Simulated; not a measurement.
# MoB2, a composed functional: a self-consistent calculation at fixed positions

Program: an electronic-structure code (development build), plane waves with its own PAW datasets. The cell is strained, with displaced atoms. It was generated, and needn't be a real material.

## Input

Lengths are in Å, energies in eV and positions fractional. Keys for the starting density, mixing and convergence are left out.

```yaml
crystal:
  lattice:
    - [1.480785, 2.612646, 0.001432]
    - [-1.523144, 2.637102, -0.025412]
    - [0.026986, -0.013918, 3.03312]
  atoms:
    - { symbol: Mo, position: [0.971691, 0.061838, 0.982246] }
    - { symbol: B, position: [0.305744, 0.305058, 0.491745] }
    - { symbol: B, position: [0.672283, 0.679822, 0.435814] }
kpoints:
  mp_grid: { grid: [7, 7, 6], shift: [0.0, 0.5, 0.5] }
magnetization:
  spin_polarized: false
scf:
  occupations: { method: methfessel_paxton, width: 0.2511 }
  lower_state_search: "off"
hamiltonian:
  pseudopotentials: { kind: paw }
  xc:
    exchange: { pbe: { weight: 1.0, kappa: 0.454, mu: 0.1516 } }
    correlation: pbe
basis:
  ecutwfc: 420
```

## Result

- Free energy: -5209.9678 eV per cell, -1736.6559 eV per atom (its zero depends on the PAW datasets)
- Energy extrapolated to zero smearing: -5209.9665 eV per cell
- Valence electrons: 20
- k-points at the start of the run: 147
- Spin: not polarised

Electrons near each atom are the smooth valence density's integral over a sphere (radii in Å: Mo 1.40, B 1.15). The spheres may overlap, only waves up to 11 Å⁻¹ are summed, and the values aren't ionic charges.

| Atom | Electrons |
|---|---|
| Mo 1 | 13.50 |
| B 2 | 3.79 |
| B 3 | 3.77 |

Long-wave Fourier components of the smooth valence density, as the integral over the cell of the density times exp(-iG·r), in electrons:

| h k l | d, Å | Re | Im |
|---|---|---|---|
| 0 0 1 | 3.033 | 5.04 | 0.21 |
| 0 1 0 | 2.625 | 5.26 | -2.61 |
| 1 1 0 | 2.624 | 4.88 | -1.63 |
| 1 0 0 | 2.589 | 5.52 | 1.10 |
| 0 1 -1 | 2.005 | 4.02 | -2.12 |
| 1 1 -1 | 1.993 | 5.04 | -1.46 |
| 1 0 1 | 1.980 | 4.64 | 1.38 |
| 1 1 1 | 1.976 | 4.80 | -0.21 |
| 0 1 1 | 1.966 | 4.54 | -0.97 |
| 1 0 -1 | 1.958 | 4.34 | 0.24 |
| 1 2 0 | 1.522 | 2.03 | -1.20 |
| 0 0 2 | 1.516 | 2.31 | 0.59 |
| 1 -1 0 | 1.502 | 1.89 | 1.12 |
| 2 1 0 | 1.501 | 2.30 | -0.03 |

This state isn't known to be the ground state.
